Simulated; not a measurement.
# GdB2Cr2, a composed functional: a self-consistent calculation at fixed positions

Program: an electronic-structure code (development build), plane waves with its own PAW datasets. The cell is a known structure type with other elements put in, at an estimated volume. It was generated, and needn't be a real material.

## Input

Lengths are in Å, energies in eV and positions fractional. Keys for the starting density, mixing and convergence are left out.

```yaml
crystal:
  lattice:
    - [0.0, 3.59661329, 0.0]
    - [3.59661329, 0.0, 0.0]
    - [1.79830615, 1.79830615, -4.80152399]
  atoms:
    - { symbol: Gd, position: [0.0, 0.0, 0.0] }
    - { symbol: B, position: [0.375, 0.375, 0.25] }
    - { symbol: B, position: [0.625, 0.625, 0.75] }
    - { symbol: Cr, position: [0.75, 0.25, 0.5] }
    - { symbol: Cr, position: [0.25, 0.75, 0.5] }
kpoints:
  mp_grid: { grid: [5, 5, 4], shift: [0.5, 0.5, 0.0] }
magnetization:
  spin_polarized: false
scf:
  occupations: { method: cold, width: 0.2805 }
hamiltonian:
  pseudopotentials: { kind: paw }
  xc: { exchange: r2scan, correlation: pbe }
basis:
  ecutwfc: 500
```

## Result

- Free energy: -16415.0679 eV per cell, -3283.0136 eV per atom (its zero depends on the PAW datasets)
- Energy extrapolated to zero smearing: -16415.0965 eV per cell
- Valence electrons: 52
- k-points at the start of the run: 51 (the crystal's symmetry wasn't imposed)
- Spin: not polarised

Electrons near each atom are the smooth valence density's integral over a sphere (radii in Å: Gd 1.40, B 1.15, Cr 1.40). The spheres may overlap, only waves up to 11 Å⁻¹ are summed, and the values aren't ionic charges.

| Atom | Electrons |
|---|---|
| Gd 1 | 15.97 |
| B 2 | 2.96 |
| B 3 | 2.96 |
| Cr 4 | 13.99 |
| Cr 5 | 13.99 |

Long-wave Fourier components of the smooth valence density, as its integral over the cell times exp(-iG·r), in electrons:

| h k l | d, Å | Re | Im |
|---|---|---|---|
| 0 0 1 | 4.801 | -9.45 | 0.00 |
| 0 1 0 | 3.368 | 9.17 | 0.00 |
| 1 0 0 | 3.368 | 9.17 | 0.00 |
| 0 1 1 | 3.368 | 9.18 | 0.00 |
| 1 0 1 | 3.368 | 9.18 | 0.00 |
| 1 -1 0 | 2.543 | -5.52 | 0.00 |
| 1 1 1 | 2.543 | -5.51 | 0.00 |
| 0 0 2 | 2.401 | 22.1 | 0.00 |
| 0 1 -1 | 2.391 | 9.70 | 0.00 |
| 1 0 -1 | 2.391 | 9.70 | 0.00 |
| 0 1 2 | 2.391 | 9.70 | 0.00 |
| 1 0 2 | 2.391 | 9.70 | 0.00 |
| 1 1 0 | 2.247 | 22.5 | 0.00 |
| 1 -1 1 | 2.247 | 22.5 | 0.00 |

This state isn't known to be the ground state.
